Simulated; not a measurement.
# H8Li2B2EuGe2Al2, PBE: a self-consistent calculation at fixed positions

Program: an electronic-structure code (development build), plane waves with its own PAW datasets. The cell is a stack of two films. It was generated, and needn't be a real material.

## Input

Lengths are in Å, energies in eV and positions fractional. Keys for the starting density, mixing and convergence are left out.

```yaml
crystal:
  lattice:
    - [7.516344, 0.086481, 0.037395]
    - [0.043858, 4.020744, 0.021384]
    - [0.038314, 0.040698, 7.621072]
  atoms:
    - { symbol: H, position: [0.217672, 0.33606, 0.106049] }
    - { symbol: H, position: [0.731372, 0.773591, 0.088387] }
    - { symbol: Li, position: [0.345942, 0.56871, 0.287393] }
    - { symbol: Li, position: [0.996994, 0.572574, 0.094405] }
    - { symbol: B, position: [0.178259, 0.062763, 0.189943] }
    - { symbol: B, position: [0.67319, 0.584263, 0.201614] }
    - { symbol: H, position: [0.246294, 0.057684, 0.332527] }
    - { symbol: H, position: [0.561509, 0.371663, 0.13601] }
    - { symbol: H, position: [0.005386, 0.057166, 0.199026] }
    - { symbol: H, position: [0.788248, 0.377642, 0.250493] }
    - { symbol: H, position: [0.245087, 0.821859, 0.080795] }
    - { symbol: H, position: [0.621792, 0.797231, 0.289637] }
    - { symbol: Eu, position: [0.883661, 0.942119, 0.73734] }
    - { symbol: Ge, position: [0.158187, 0.437399, 0.917218] }
    - { symbol: Ge, position: [0.628614, 0.468601, 0.569832] }
    - { symbol: Al, position: [0.533881, 0.464688, 0.900217] }
    - { symbol: Al, position: [0.253648, 0.456584, 0.581252] }
kpoints:
  mp_grid: { grid: [3, 5, 3], shift: [0.5, 0.0, 0.0] }
magnetization:
  spin_polarized: false
scf:
  occupations: { method: fermi_dirac }
  lower_state_search: "off"
hamiltonian:
  pseudopotentials: { kind: paw }
  xc: pbe
basis:
  ecutwfc: 420
```

## Result

- Free energy: -19269.3830 eV per cell, -1133.4931 eV per atom (its zero depends on the PAW datasets)
- Energy extrapolated to zero smearing: -19268.9029 eV per cell
- Valence electrons: 71
- k-points at the start of the run: 23
- Spin: not polarised

Electrons near each atom are the smooth valence density's integral over a sphere (radii in Å: H 0.66, Li 1.40, B 1.15, Eu 1.40, Ge 1.40, Al 1.40). The spheres may overlap, only waves up to 11 Å⁻¹ are summed, and the values aren't ionic charges.

| Atom | Electrons |
|---|---|
| H 1 | 0.83 |
| H 2 | 0.76 |
| Li 3 | 2.85 |
| Li 4 | 3.51 |
| B 5 | 3.34 |
| B 6 | 3.54 |
| H 7 | 0.77 |
| H 8 | 0.74 |
| H 9 | 0.72 |
| H 10 | 0.75 |
| H 11 | 0.69 |
| H 12 | 0.81 |
| Eu 13 | 14.72 |
| Ge 14 | 13.24 |
| Ge 15 | 12.73 |
| Al 16 | 1.88 |
| Al 17 | 1.82 |

Long-wave Fourier components of the smooth valence density, as its integral over the cell times exp(-iG·r), in electrons:

| h k l | d, Å | Re | Im |
|---|---|---|---|
| 0 0 1 | 7.620 | 4.01 | 14.9 |
| 1 0 0 | 7.515 | 7.90 | 4.61 |
| 1 0 1 | 5.377 | 5.13 | -6.72 |
| 1 0 -1 | 5.325 | 22.3 | -24.6 |
| 0 1 0 | 4.020 | -15.5 | -0.75 |
| 0 0 2 | 3.810 | -3.89 | -6.21 |
| 2 0 0 | 3.757 | -7.04 | -12.5 |
| 1 1 0 | 3.578 | 5.50 | 7.04 |
| 0 1 1 | 3.571 | -0.80 | 1.17 |
| 0 1 -1 | 3.540 | -1.66 | -3.35 |
| 1 -1 0 | 3.512 | 17.5 | 4.23 |
| 1 0 2 | 3.412 | 6.25 | -0.78 |
| 1 0 -2 | 3.385 | -22.3 | -12.8 |
| 2 0 1 | 3.383 | -4.83 | -0.10 |

This state isn't known to be the ground state.
